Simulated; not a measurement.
# NiSbTi, r2SCAN: a self-consistent calculation at fixed positions

Program: an electronic-structure code (development build), plane waves with its own PAW datasets. The cell is a crystal's, with a point defect. It was generated, and needn't be a real material.

## Input

Lengths are in Å, energies in eV and positions fractional. Keys for the starting density, mixing and convergence are left out.

```yaml
crystal:
  lattice:
    - [0.012772, 3.039325, 2.772647]
    - [2.798442, 0.079665, 2.705755]
    - [2.933534, 3.107524, -0.055427]
  atoms:
    - { symbol: Ni, position: [0.23745, 0.254094, 0.263216] }
    - { symbol: Sb, position: [0.603551, 0.433053, 0.531497] }
    - { symbol: Ti, position: [0.054369, 0.018324, 0.983994] }
kpoints:
  mp_grid: { grid: [5, 6, 5], shift: [0.5, 0.5, 0.0] }
magnetization:
  spin_polarized: false
scf:
  occupations: { method: fermi_dirac }
  lower_state_search: "off"
hamiltonian:
  pseudopotentials: { kind: paw }
  xc: r2scan
basis:
  ecutwfc: 500
```

## Result

- Free energy: -14849.0596 eV per cell, -4949.6865 eV per atom (its zero depends on the PAW datasets)
- Energy extrapolated to zero smearing: -14849.0188 eV per cell
- Valence electrons: 45
- k-points at the start of the run: 75
- Spin: not polarised

Electrons near each atom are the smooth valence density's integral over a sphere (radii in Å: Ni 1.38, Sb 1.40, Ti 1.40). The spheres may overlap, only waves up to 11 Å⁻¹ are summed, and the values aren't ionic charges.

| Atom | Electrons |
|---|---|
| Ni 1 | 18.54 |
| Sb 2 | 13.70 |
| Ti 3 | 11.13 |

Long-wave Fourier components of the smooth valence density, as its integral over the cell times exp(-iG·r), in electrons:

| h k l | d, Å | Re | Im |
|---|---|---|---|
| 0 0 1 | 3.425 | -2.88 | -11.7 |
| 1 1 1 | 3.331 | -1.00 | 15.6 |
| 1 0 0 | 3.326 | 0.93 | -11.1 |
| 0 1 0 | 3.217 | -1.33 | -18.9 |
| 1 0 1 | 3.031 | -0.68 | -8.45 |
| 0 1 1 | 2.855 | 2.03 | 3.25 |
| 1 1 0 | 2.765 | 1.02 | -5.62 |
| 1 1 2 | 2.132 | 21.1 | -6.23 |
| 2 1 1 | 2.048 | 17.3 | -7.88 |
| 0 1 -1 | 2.037 | 20.3 | 3.02 |
| 1 0 -1 | 2.031 | 20.2 | -2.94 |
| 1 -1 0 | 2.028 | 18.2 | -5.18 |
| 1 2 1 | 1.944 | 19.9 | -2.70 |
| 1 0 2 | 1.832 | 2.40 | 13.5 |

This state isn't known to be the ground state.
